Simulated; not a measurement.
# Cr4Ca2Cu2, a composed functional: a self-consistent calculation at fixed positions

Program: an electronic-structure code (development build), plane waves with its own PAW datasets. The cell is a known structure type with other elements put in, at an estimated volume. It was generated, and needn't be a real material.

## Input

Lengths are in Å, energies in eV and positions fractional. Keys for the starting density, mixing and convergence are left out.

```yaml
crystal:
  lattice:
    - [4.033361, 0.0, 0.0]
    - [2.01668, -8.627156, 0.0]
    - [0.0, 0.0, -3.989232]
  atoms:
    - { symbol: Cr, position: [0.042, 0.916, 0.75] }
    - { symbol: Cr, position: [0.958, 0.084, 0.25] }
    - { symbol: Ca, position: [0.391, 0.218, 0.75] }
    - { symbol: Ca, position: [0.609, 0.782, 0.25] }
    - { symbol: Cr, position: [0.751, 0.498, 0.75] }
    - { symbol: Cr, position: [0.249, 0.502, 0.25] }
    - { symbol: Cu, position: [0.174, 0.652, 0.75] }
    - { symbol: Cu, position: [0.826, 0.348, 0.25] }
kpoints:
  mp_grid: { grid: [5, 2, 5], shift: [0.5, 0.5, 0.0] }
magnetization:
  spin_polarized: false
scf:
  occupations: { method: fermi_dirac }
  lower_state_search: "off"
hamiltonian:
  pseudopotentials: { kind: paw }
  xc: { exchange: pbe, correlation: lyp }
basis:
  ecutwfc: 420
```

## Result

- Free energy: -30394.0744 eV per cell, -3799.2593 eV per atom (its zero depends on the PAW datasets)
- Energy extrapolated to zero smearing: -30393.8774 eV per cell
- Valence electrons: 114
- k-points at the start of the run: 15
- Spin: not polarised

Electrons near each atom are the smooth valence density's integral over a sphere (radii in Å: Cr 1.40, Ca 1.40, Cu 1.40). The spheres may overlap, only waves up to 11 Å⁻¹ are summed, and the values aren't ionic charges.

| Atom | Electrons |
|---|---|
| Cr 1 | 13.32 |
| Cr 2 | 13.32 |
| Ca 3 | 8.60 |
| Ca 4 | 8.60 |
| Cr 5 | 13.41 |
| Cr 6 | 13.41 |
| Cu 7 | 19.00 |
| Cu 8 | 19.00 |

Long-wave Fourier components of the smooth valence density, as its integral over the cell times exp(-iG·r), in electrons:

| h k l | d, Å | Re | Im |
|---|---|---|---|
| 0 1 0 | 8.627 | -21.1 | 0.00 |
| 0 2 0 | 4.314 | 9.63 | 0.00 |
| 1 1 0 | 3.928 | 25.4 | 0.00 |
| 1 0 0 | 3.928 | 25.4 | 0.00 |
| 0 1 1 | 3.621 | -23.1 | 0.00 |
| 0 1 -1 | 3.621 | 23.1 | 0.00 |
| 1 -1 0 | 3.302 | -10.7 | 0.00 |
| 1 2 0 | 3.302 | -10.7 | 0.00 |
| 0 2 1 | 2.929 | 15.0 | 0.00 |
| 0 2 -1 | 2.929 | -15.0 | 0.00 |
| 0 3 0 | 2.876 | 3.04 | 0.00 |
| 1 0 1 | 2.799 | 18.5 | 0.00 |
| 1 0 -1 | 2.799 | -18.5 | 0.00 |
| 1 1 1 | 2.799 | -18.5 | 0.00 |

This state isn't known to be the ground state.
